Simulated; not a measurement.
# Pd2Y2Si2, r2SCAN: a self-consistent calculation at fixed positions

Program: an electronic-structure code (development build), plane waves with its own PAW datasets. The cell is a known structure type with other elements put in, at an estimated volume. It was generated, and needn't be a real material.

## Input

Lengths are in Å, energies in eV and positions fractional. Keys for the starting density, mixing and convergence are left out.

```yaml
crystal:
  lattice:
    - [4.244688, 0.0, 0.0]
    - [-2.122344, 3.67601, 0.0]
    - [0.0, 0.0, 7.623447]
  atoms:
    - { symbol: Pd, position: [0.3333, 0.6667, 0.25] }
    - { symbol: Pd, position: [0.6666, 0.3333, 0.75] }
    - { symbol: "Y", position: [0.0, 0.0, 0.0] }
    - { symbol: "Y", position: [0.0, 0.0, 0.5] }
    - { symbol: Si, position: [0.3333, 0.6667, 0.75] }
    - { symbol: Si, position: [0.6666, 0.3333, 0.25] }
kpoints:
  mp_grid: { grid: [5, 5, 3], shift: [0.0, 0.0, 0.0] }
magnetization:
  spin_polarized: false
scf:
  occupations: { method: fermi_dirac }
  lower_state_search: "off"
hamiltonian:
  pseudopotentials: { kind: paw }
  xc: r2scan
basis:
  ecutwfc: 500
```

## Result

- Free energy: -22975.0576 eV per cell, -3829.1763 eV per atom (its zero depends on the PAW datasets)
- Energy extrapolated to zero smearing: -22974.9767 eV per cell
- Valence electrons: 66
- k-points at the start of the run: 18
- Spin: not polarised

Electrons near each atom are the smooth valence density's integral over a sphere (radii in Å: Pd 1.40, Y 1.40, Si 1.40). The spheres may overlap, only waves up to 11 Å⁻¹ are summed, and the values aren't ionic charges.

| Atom | Electrons |
|---|---|
| Pd 1 | 17.55 |
| Pd 2 | 17.55 |
| Y 3 | 8.79 |
| Y 4 | 8.79 |
| Si 5 | 3.53 |
| Si 6 | 3.53 |

Long-wave Fourier components of the smooth valence density, as the integral over the cell of the density times exp(-iG·r), in electrons:

| h k l | d, Å | Re | Im |
|---|---|---|---|
| 0 0 2 | 3.812 | -17.8 | 0.00 |
| 0 1 0 | 3.676 | -2.35 | 0.00 |
| 1 0 0 | 3.676 | -2.36 | 0.00 |
| 1 -1 0 | 3.676 | -2.36 | 0.00 |
| 0 1 1 | 3.311 | 19.3 | 0.00 |
| 0 1 -1 | 3.311 | -19.3 | 0.00 |
| 1 0 1 | 3.311 | -19.3 | -0.01 |
| 1 0 -1 | 3.311 | 19.3 | 0.01 |
| 1 -1 1 | 3.311 | 19.3 | 0.01 |
| 1 -1 -1 | 3.311 | -19.3 | -0.01 |
| 0 1 2 | 2.646 | 20.0 | 0.00 |
| 0 1 -2 | 2.646 | 20.0 | 0.00 |
| 1 0 2 | 2.646 | 20.0 | 0.00 |
| 1 0 -2 | 2.646 | 20.0 | 0.00 |

This state isn't known to be the ground state.
